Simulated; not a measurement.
# O3TiLa, r2SCAN: a self-consistent calculation at fixed positions

Program: an electronic-structure code (development build), plane waves with its own PAW datasets. The cell matches entry 4124868 of the Crystallography Open Database, at 0.977 times its volume per atom.

## Input

Lengths are in Å, energies in eV and positions fractional. Keys for the starting density, mixing and convergence are left out.

```yaml
crystal:
  lattice:
    - [3.89025185, 0.0, 0.0]
    - [0.0, 3.89025185, 0.0]
    - [0.0, 0.0, 3.89025185]
  atoms:
    - { symbol: O, position: [0.5, 0.5, 0.0] }
    - { symbol: O, position: [0.0, 0.5, 0.5] }
    - { symbol: O, position: [0.5, 0.0, 0.5] }
    - { symbol: Ti, position: [0.5, 0.5, 0.5] }
    - { symbol: La, position: [0.0, 0.0, 0.0] }
kpoints:
  mp_grid: { grid: [5, 5, 5], shift: [0.5, 0.5, 0.5] }
magnetization:
  spin_polarized: false
scf:
  occupations: { method: fermi_dirac, width: 0.0193 }
  lower_state_search: "off"
hamiltonian:
  pseudopotentials: { kind: paw }
  xc: r2scan
basis:
  ecutwfc: 500
```

## Result

- Free energy: -10484.4166 eV per cell, -2096.8833 eV per atom (its zero depends on the PAW datasets)
- Energy extrapolated to zero smearing: -10484.4154 eV per cell
- Valence electrons: 41
- k-points at the start of the run: 10
- Spin: not polarised

Electrons near each atom are the smooth valence density's integral over a sphere (radii in Å: O 0.95, Ti 1.40, La 1.40). The spheres may overlap, only waves up to 11 Å⁻¹ are summed, and the values aren't ionic charges.

| Atom | Electrons |
|---|---|
| O 1 | 5.80 |
| O 2 | 5.80 |
| O 3 | 5.80 |
| Ti 4 | 12.31 |
| La 5 | 8.13 |

Long-wave Fourier components of the smooth valence density, as its integral over the cell times exp(-iG·r), in electrons:

| h k l | d, Å | Re | Im |
|---|---|---|---|
| 0 0 1 | 3.890 | -8.04 | 0.00 |
| 0 1 0 | 3.890 | -8.04 | 0.00 |
| 1 0 0 | 3.890 | -8.04 | 0.00 |
| 0 1 1 | 2.751 | 5.91 | 0.00 |
| 0 1 -1 | 2.751 | 5.91 | 0.00 |
| 1 0 1 | 2.751 | 5.91 | 0.00 |
| 1 0 -1 | 2.751 | 5.91 | 0.00 |
| 1 1 0 | 2.751 | 5.91 | 0.00 |
| 1 -1 0 | 2.751 | 5.91 | 0.00 |
| 1 1 1 | 2.246 | 7.24 | 0.00 |
| 1 1 -1 | 2.246 | 7.24 | 0.00 |
| 1 -1 1 | 2.246 | 7.24 | 0.00 |
| 1 -1 -1 | 2.246 | 7.24 | 0.00 |
| 0 0 2 | 1.945 | 14.7 | 0.00 |

This state isn't known to be the ground state.
